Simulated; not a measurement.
# V2N2, PBE +U: a self-consistent calculation at fixed positions

Program: an electronic-structure code (development build), plane waves with its own PAW datasets. The cell is a known structure type with other elements put in, at an estimated volume. It was generated, and needn't be a real material.

## Input

Lengths are in Å, energies in eV and positions fractional. Keys for the starting density, mixing and convergence are left out.

```yaml
crystal:
  lattice:
    - [4.26419162, 2.13209581, 2.13209581]
    - [2.13209581, 4.26419162, 2.13209581]
    - [2.13209581, 2.13209581, 4.26419162]
  atoms:
    - { symbol: V, position: [0.0, 0.0, 0.0], spin: 2.0 }
    - { symbol: V, position: [0.5, 0.5, 0.5], spin: -2.0 }
    - { symbol: "N", position: [0.25, 0.25, 0.25] }
    - { symbol: "N", position: [0.75, 0.75, 0.75] }
kpoints:
  mp_grid: { grid: [7, 7, 7], shift: [0.5, 0.5, 0.5] }
magnetization:
  spin_polarized: true
scf:
  occupations: { method: gaussian, width: 0.0319 }
hamiltonian:
  pseudopotentials: { kind: paw }
  xc: pbe
  hubbard:
    projectors: all-electron-ortho-atomic
    sites: [{ species: V, l: d, u_eff: 3.01 }]
basis:
  ecutwfc: 420
```

## Result

- Free energy: -6591.3214 eV per cell, -1647.8304 eV per atom (its zero depends on the PAW datasets)
- Energy extrapolated to zero smearing: -6591.3214 eV per cell
- Valence electrons: 36
- k-points at the start of the run: 44
- Spin: collinear
- Total spin moment of the cell: about 0.0 μB

Electrons near each atom are the smooth valence density's integral over a sphere (radii in Å: V 1.40, N 1.02). The spheres may overlap, only waves up to 11 Å⁻¹ are summed, and the values aren't ionic charges. The spin moments are the program's own, from other spheres that don't overlap.

| Atom | Electrons | Spin moment, μB |
|---|---|---|
| V 1 | 12.59 | 1.53 |
| V 2 | 12.59 | -1.53 |
| N 3 | 5.01 | 0.00 |
| N 4 | 5.01 | 0.00 |

Long-wave Fourier components of the smooth valence density, as its integral over the cell times exp(-iG·r), in electrons:

| h k l | d, Å | Re | Im |
|---|---|---|---|
| 0 1 1 | 2.462 | 8.43 | 0.00 |
| 1 0 1 | 2.462 | 8.43 | 0.00 |
| 1 1 0 | 2.462 | 8.43 | 0.00 |
| 2 2 2 | 2.462 | 8.58 | 0.00 |
| 1 1 2 | 2.132 | 16.9 | 0.00 |
| 1 2 1 | 2.132 | 16.9 | 0.00 |
| 2 1 1 | 2.132 | 16.9 | 0.00 |
| 0 1 -1 | 1.508 | 9.45 | 0.00 |
| 1 -1 0 | 1.508 | 9.45 | 0.00 |
| 1 0 -1 | 1.508 | 9.45 | 0.00 |
| 2 3 3 | 1.508 | 9.87 | 0.00 |
| 3 2 3 | 1.508 | 9.87 | 0.00 |
| 3 3 2 | 1.508 | 9.87 | 0.00 |
| 0 2 0 | 1.286 | 4.01 | 0.00 |

This state isn't known to be the ground state.
